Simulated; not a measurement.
# Cl4, PBE0: a self-consistent calculation at fixed positions

Program: an electronic-structure code (development build), plane waves with its own PAW datasets. The cell is a known structure type with other elements put in, then strained and with its atoms displaced. It was generated, and needn't be a real material.

## Input

Lengths are in Å, energies in eV and positions fractional. Keys for the starting density, mixing and convergence are left out.

```yaml
crystal:
  lattice:
    - [0.020135, 4.143082, -0.005301]
    - [7.737423, -2.034079, -0.129447]
    - [0.138199, 0.010318, -8.199532]
  atoms:
    - { symbol: Cl, position: [0.118181, 0.016052, 0.90188] }
    - { symbol: Cl, position: [0.364755, 0.008582, 0.4019] }
    - { symbol: Cl, position: [0.872498, 0.977322, 0.113773] }
    - { symbol: Cl, position: [0.674341, 0.008714, 0.611435] }
kpoints:
  mp_grid: { grid: [3, 2, 2], shift: [0, 0, 0] }
magnetization:
  spin_polarized: false
scf:
  occupations: { method: fermi_dirac }
hamiltonian:
  pseudopotentials: { kind: paw }
  xc: pbe0
basis:
  ecutwfc: 420
```

## Result

The hybrid ran on the mesh above. Its free energy and density were then corrected to a 5×3×3 mesh, by adding the change that a PBE run showed between the two meshes.

- Free energy: -4320.9187 eV per cell, -1080.2297 eV per atom (its zero depends on the PAW datasets)
- Valence electrons: 28
- k-points at the start of the run: 8
- Spin: not polarised

Electrons near each atom are the smooth valence density's integral over a sphere (radii in Å: Cl 1.28). The spheres may overlap, only waves up to 11 Å⁻¹ are summed, and the values aren't ionic charges.

| Atom | Electrons |
|---|---|
| Cl 1 | 6.23 |
| Cl 2 | 6.08 |
| Cl 3 | 6.23 |
| Cl 4 | 6.08 |

Long-wave Fourier components of the smooth valence density, as its integral over the cell times exp(-iG·r), in electrons:

| h k l | d, Å | Re | Im |
|---|---|---|---|
| 0 0 1 | 8.196 | -0.10 | -0.07 |
| 0 1 0 | 7.744 | 24.9 | -0.42 |
| 0 1 1 | 5.726 | 0.73 | 0.59 |
| 0 1 -1 | 5.536 | -0.97 | 0.67 |
| 0 0 2 | 4.098 | 4.68 | -0.42 |
| 1 0 0 | 4.012 | 1.42 | 0.84 |
| 1 -1 0 | 3.993 | 2.08 | 0.42 |
| 0 2 0 | 3.872 | 17.5 | -0.60 |
| 0 1 2 | 3.674 | 5.27 | -0.54 |
| 1 0 1 | 3.619 | 7.80 | -0.08 |
| 1 -1 -1 | 3.599 | 10.1 | -0.09 |
| 1 0 -1 | 3.588 | 9.02 | -0.55 |
| 1 -1 1 | 3.580 | 7.75 | -0.28 |
| 0 1 -2 | 3.572 | 3.15 | 0.18 |

This state isn't known to be the ground state.
